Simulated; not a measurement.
# In4Li2Ru2, revPBE: a self-consistent calculation at fixed positions

Program: an electronic-structure code (development build), plane waves with its own PAW datasets. The cell is strained, with displaced atoms. It was generated, and needn't be a real material.

## Input

Lengths are in Å, energies in eV and positions fractional. Keys for the starting density, mixing and convergence are left out.

```yaml
crystal:
  lattice:
    - [-3.297261, 6.26375, 3.405681]
    - [3.377863, 0.041506, 3.403271]
    - [3.334733, 3.108293, 0.084636]
  atoms:
    - { symbol: In, position: [0.131051, 0.362178, 0.253739] }
    - { symbol: In, position: [0.616345, 0.861542, 0.273622] }
    - { symbol: In, position: [0.381818, 0.11475, 0.761091] }
    - { symbol: In, position: [0.880803, 0.622336, 0.755728] }
    - { symbol: Li, position: [0.005355, 0.999457, 0.999638] }
    - { symbol: Li, position: [0.503783, 0.526248, 0.981838] }
    - { symbol: Ru, position: [0.255634, 0.736079, 0.520035] }
    - { symbol: Ru, position: [0.742837, 0.246821, 0.497976] }
kpoints:
  mp_grid: { grid: [3, 5, 5], shift: [0.0, 0.5, 0.0] }
magnetization:
  spin_polarized: false
scf:
  occupations: { method: fermi_dirac }
  lower_state_search: "off"
hamiltonian:
  pseudopotentials: { kind: paw }
  xc: revpbe
basis:
  ecutwfc: 420
```

## Result

- Free energy: -34594.3598 eV per cell, -4324.2950 eV per atom (its zero depends on the PAW datasets)
- Energy extrapolated to zero smearing: -34594.2853 eV per cell
- Valence electrons: 90
- k-points at the start of the run: 38
- Spin: not polarised

Electrons near each atom are the smooth valence density's integral over a sphere (radii in Å: In 1.40, Li 1.40, Ru 1.40). The spheres may overlap, only waves up to 11 Å⁻¹ are summed, and the values aren't ionic charges.

| Atom | Electrons |
|---|---|
| In 1 | 11.55 |
| In 2 | 11.59 |
| In 3 | 11.59 |
| In 4 | 11.54 |
| Li 5 | 2.83 |
| Li 6 | 2.92 |
| Ru 7 | 15.14 |
| Ru 8 | 15.09 |

Long-wave Fourier components of the smooth valence density, as its integral over the cell times exp(-iG·r), in electrons:

| h k l | d, Å | Re | Im |
|---|---|---|---|
| 1 0 0 | 7.545 | -2.00 | -0.75 |
| 0 1 1 | 4.034 | -1.77 | -0.58 |
| 0 1 0 | 4.016 | -0.52 | 0.69 |
| 1 1 1 | 3.830 | -20.1 | -0.25 |
| 2 0 0 | 3.773 | -17.2 | -0.46 |
| 1 -1 0 | 3.764 | -19.0 | 1.36 |
| 1 0 1 | 3.763 | 2.47 | -0.84 |
| 0 0 1 | 3.703 | -19.2 | 1.62 |
| 1 1 0 | 3.360 | -7.77 | -0.71 |
| 1 -1 -1 | 3.335 | -7.66 | 0.40 |
| 2 0 1 | 3.109 | -7.41 | 2.23 |
| 2 1 1 | 3.015 | 2.62 | -0.25 |
| 1 0 -1 | 3.010 | 0.56 | -1.03 |
| 2 -1 0 | 2.958 | 3.44 | -1.18 |

This state isn't known to be the ground state.
